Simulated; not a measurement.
# Na8F7, r2SCAN: a self-consistent calculation at fixed positions

Program: an electronic-structure code (development build), plane waves with its own PAW datasets. The cell is a crystal's, with a point defect. It was generated, and needn't be a real material.

## Input

Lengths are in Å, energies in eV and positions fractional. Keys for the starting density, mixing and convergence are left out.

```yaml
crystal:
  lattice:
    - [0.0, 4.59638511, 4.59638511]
    - [4.59638511, 0.0, 4.59638511]
    - [4.59638511, 4.59638511, 0.0]
  atoms:
    - { symbol: Na, position: [0.0, 0.0, 0.0] }
    - { symbol: Na, position: [0.0, 0.0, 0.5], spin: 0.1667 }
    - { symbol: Na, position: [0.0, 0.5, 0.0], spin: 0.1667 }
    - { symbol: Na, position: [0.0, 0.5, 0.5], spin: 0.1667 }
    - { symbol: Na, position: [0.5, 0.0, 0.0], spin: 0.1667 }
    - { symbol: Na, position: [0.5, 0.0, 0.5], spin: 0.1667 }
    - { symbol: Na, position: [0.5, 0.5, 0.0], spin: 0.1667 }
    - { symbol: Na, position: [0.5, 0.5, 0.5] }
    - { symbol: F, position: [0.25, 0.25, 0.25] }
    - { symbol: F, position: [0.25, 0.25, 0.75] }
    - { symbol: F, position: [0.25, 0.75, 0.25] }
    - { symbol: F, position: [0.25, 0.75, 0.75] }
    - { symbol: F, position: [0.75, 0.25, 0.25] }
    - { symbol: F, position: [0.75, 0.25, 0.75] }
    - { symbol: F, position: [0.75, 0.75, 0.25] }
kpoints:
  mp_grid: { grid: [4, 4, 4], shift: [0.0, 0.0, 0.0] }
magnetization:
  spin_polarized: true
scf:
  occupations: { method: gaussian, width: 0.064 }
hamiltonian:
  pseudopotentials: { kind: paw }
  xc: r2scan
basis:
  ecutwfc: 500
```

## Result

- Free energy: -17597.1462 eV per cell, -1173.1431 eV per atom (its zero depends on the PAW datasets)
- Energy extrapolated to zero smearing: -17597.1462 eV per cell
- Valence electrons: 121
- k-points at the start of the run: 8
- Spin: collinear
- Total spin moment of the cell: about -1.0 μB

Electrons near each atom are the smooth valence density's integral over a sphere (radii in Å: Na 1.40, F 0.96). The spheres may overlap, only waves up to 11 Å⁻¹ are summed, and the values aren't ionic charges. The spin moments are the program's own, from other spheres that don't overlap.

| Atom | Electrons | Spin moment, μB |
|---|---|---|
| Na 1 | 8.47 | 0.00 |
| Na 2 | 8.45 | -0.02 |
| Na 3 | 8.45 | -0.02 |
| Na 4 | 8.45 | -0.02 |
| Na 5 | 8.45 | -0.02 |
| Na 6 | 8.45 | -0.02 |
| Na 7 | 8.45 | -0.02 |
| Na 8 | 8.47 | 0.00 |
| F 9 | 6.75 | 0.00 |
| F 10 | 6.75 | -0.01 |
| F 11 | 6.75 | -0.01 |
| F 12 | 6.75 | -0.01 |
| F 13 | 6.75 | -0.01 |
| F 14 | 6.75 | -0.01 |
| F 15 | 6.75 | -0.01 |

Long-wave Fourier components of the smooth valence density, as its integral over the cell times exp(-iG·r), in electrons:

| h k l | d, Å | Re | Im |
|---|---|---|---|
| 0 0 1 | 5.307 | 0.00 | -6.51 |
| 0 1 0 | 5.307 | 0.00 | -6.51 |
| 1 0 0 | 5.307 | 0.00 | -6.51 |
| 1 1 1 | 5.307 | 0.00 | 6.51 |
| 0 1 1 | 4.596 | 6.36 | 0.00 |
| 1 0 1 | 4.596 | 6.36 | 0.00 |
| 1 1 0 | 4.596 | 6.36 | 0.00 |
| 0 1 -1 | 3.250 | -5.69 | 0.00 |
| 1 0 -1 | 3.250 | -5.69 | 0.00 |
| 1 1 2 | 3.250 | -5.69 | 0.00 |
| 1 2 1 | 3.250 | -5.69 | 0.00 |
| 1 -1 0 | 3.250 | -5.69 | 0.00 |
| 2 1 1 | 3.250 | -5.69 | 0.00 |
| 1 1 -1 | 2.772 | 0.00 | -5.25 |

This state isn't known to be the ground state.
